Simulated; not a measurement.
# Cd6ReK2, r2SCAN: a self-consistent calculation at fixed positions

Program: an electronic-structure code (development build), plane waves with its own PAW datasets. The cell is a known structure type with other elements put in, at an estimated volume. It was generated, and needn't be a real material.

## Input

Lengths are in Å, energies in eV and positions fractional. Keys for the starting density, mixing and convergence are left out.

```yaml
crystal:
  lattice:
    - [3.4217338, 5.92661329, 0.0]
    - [-3.4217338, 5.92661329, 0.0]
    - [0.0, 0.0, 5.36744833]
  atoms:
    - { symbol: Cd, position: [0.1617, 0.6766, 0.7724] }
    - { symbol: Cd, position: [0.1617, 0.1617, 0.7724] }
    - { symbol: Cd, position: [0.6766, 0.1617, 0.7724] }
    - { symbol: Cd, position: [0.8383, 0.3234, 0.2276] }
    - { symbol: Cd, position: [0.3234, 0.8383, 0.2276] }
    - { symbol: Cd, position: [0.8383, 0.8383, 0.2276] }
    - { symbol: Re, position: [0.0, 0.0, 0.0] }
    - { symbol: K, position: [0.3333, 0.3334, 0.3007] }
    - { symbol: K, position: [0.6667, 0.6666, 0.6993] }
kpoints:
  mp_grid: { grid: [3, 3, 4], shift: [0.0, 0.0, 0.0] }
magnetization:
  spin_polarized: false
scf:
  occupations: { method: fermi_dirac, width: 0.1491 }
  lower_state_search: "off"
hamiltonian:
  pseudopotentials: { kind: paw }
  xc: r2scan
basis:
  ecutwfc: 500
```

## Result

- Free energy: -63565.0132 eV per cell, -7062.7792 eV per atom (its zero depends on the PAW datasets)
- Energy extrapolated to zero smearing: -63564.9201 eV per cell
- Valence electrons: 153
- k-points at the start of the run: 14
- Spin: not polarised

Electrons near each atom are the smooth valence density's integral over a sphere (radii in Å: Cd 1.40, Re 1.40, K 1.40). The spheres may overlap, only waves up to 11 Å⁻¹ are summed, and the values aren't ionic charges.

| Atom | Electrons |
|---|---|
| Cd 1 | 19.07 |
| Cd 2 | 19.07 |
| Cd 3 | 19.07 |
| Cd 4 | 19.07 |
| Cd 5 | 19.07 |
| Cd 6 | 19.07 |
| Re 7 | 15.00 |
| K 8 | 7.91 |
| K 9 | 7.91 |

Long-wave Fourier components of the smooth valence density, as its integral over the cell times exp(-iG·r), in electrons:

| h k l | d, Å | Re | Im |
|---|---|---|---|
| 0 1 0 | 5.927 | 27.1 | 0.00 |
| 1 0 0 | 5.927 | 27.2 | 0.00 |
| 1 1 0 | 5.927 | 27.2 | 0.00 |
| 0 0 1 | 5.367 | 22.7 | 0.00 |
| 0 1 1 | 3.978 | 30.2 | 0.00 |
| 0 1 -1 | 3.978 | 0.34 | 0.00 |
| 1 0 1 | 3.978 | 30.2 | 0.00 |
| 1 0 -1 | 3.978 | 0.34 | 0.00 |
| 1 1 1 | 3.978 | 0.34 | 0.00 |
| 1 1 -1 | 3.978 | 30.2 | 0.00 |
| 1 2 0 | 3.422 | -8.10 | 0.00 |
| 1 -1 0 | 3.422 | -8.10 | 0.00 |
| 2 1 0 | 3.422 | -8.10 | 0.00 |
| 0 2 0 | 2.963 | -36.6 | 0.00 |

This state isn't known to be the ground state.
